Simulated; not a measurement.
# Hg6Y2Ge3, a composed functional: a self-consistent calculation at fixed positions

Program: an electronic-structure code (development build), plane waves with its own PAW datasets. The cell is a slab in vacuum. It was generated, and needn't be a real material.

## Input

Lengths are in Å, energies in eV and positions fractional. Keys for the starting density, mixing and convergence are left out.

```yaml
crystal:
  lattice:
    - [4.368081, 0.0, 0.0]
    - [-0.217079, 8.475971, 0.0]
    - [0.0, 0.0, 14.904108]
  atoms:
    - { symbol: Hg, position: [0.996604, 0.724018, 0.428013] }
    - { symbol: Hg, position: [0.970814, 0.409119, 0.330951] }
    - { symbol: Hg, position: [0.013391, 0.951373, 0.044398] }
    - { symbol: "Y", position: [0.948732, 0.039164, 0.272788] }
    - { symbol: "Y", position: [0.027538, 0.531553, 0.116505] }
    - { symbol: Ge, position: [0.485524, 0.917783, 0.443566] }
    - { symbol: Ge, position: [0.524689, 0.334794, 0.243566] }
    - { symbol: Ge, position: [0.499686, 0.808554, 0.131489] }
    - { symbol: Hg, position: [0.477409, 0.226877, 0.440592] }
    - { symbol: Hg, position: [0.45124, 0.199695, 0.091978] }
    - { symbol: Hg, position: [0.466993, 0.667378, 0.281009] }
kpoints:
  mp_grid: { grid: [4, 2, 1], shift: [0.0, 0.0, 0.0] }
magnetization:
  spin_polarized: false
scf:
  occupations: { method: methfessel_paxton, width: 0.075 }
  lower_state_search: "off"
hamiltonian:
  pseudopotentials: { kind: paw }
  xc: { exchange: { rpw86: 0.5, rpbe: 0.5 }, correlation: pbe }
basis:
  ecutwfc: 420
```

## Result

- Free energy: -103849.0154 eV per cell, -9440.8196 eV per atom (its zero depends on the PAW datasets)
- Energy extrapolated to zero smearing: -103849.0158 eV per cell
- Valence electrons: 184
- k-points at the start of the run: 6
- Spin: not polarised

Electrons near each atom are the smooth valence density's integral over a sphere (radii in Å: Hg 1.40, Y 1.40, Ge 1.40). The spheres may overlap, only waves up to 11 Å⁻¹ are summed, and the values aren't ionic charges.

| Atom | Electrons |
|---|---|
| Hg 1 | 18.55 |
| Hg 2 | 18.69 |
| Hg 3 | 18.53 |
| Y 4 | 8.65 |
| Y 5 | 8.69 |
| Ge 6 | 12.71 |
| Ge 7 | 13.06 |
| Ge 8 | 12.87 |
| Hg 9 | 18.55 |
| Hg 10 | 18.58 |
| Hg 11 | 18.64 |

Long-wave Fourier components of the smooth valence density, as its integral over the cell times exp(-iG·r), in electrons:

| h k l | d, Å | Re | Im |
|---|---|---|---|
| 0 0 1 | 14.904 | -10.7 | -114 |
| 0 1 0 | 8.476 | 7.86 | 0.97 |
| 0 0 2 | 7.452 | 8.96 | 10.6 |
| 0 1 1 | 7.368 | 14.6 | 7.75 |
| 0 1 -1 | 7.368 | 16.2 | -14.7 |
| 0 1 2 | 5.597 | 34.4 | -12.9 |
| 0 1 -2 | 5.597 | 40.1 | 19.3 |
| 0 0 3 | 4.968 | 5.23 | -50.4 |
| 1 0 0 | 4.367 | -19.7 | -6.62 |
| 0 1 3 | 4.286 | -5.73 | -30.8 |
| 0 1 -3 | 4.286 | -11.8 | 23.9 |
| 0 2 0 | 4.238 | -26.5 | 12.3 |
| 1 0 1 | 4.191 | 3.36 | 12.1 |
| 1 0 -1 | 4.191 | 6.27 | -20.9 |

This state isn't known to be the ground state.
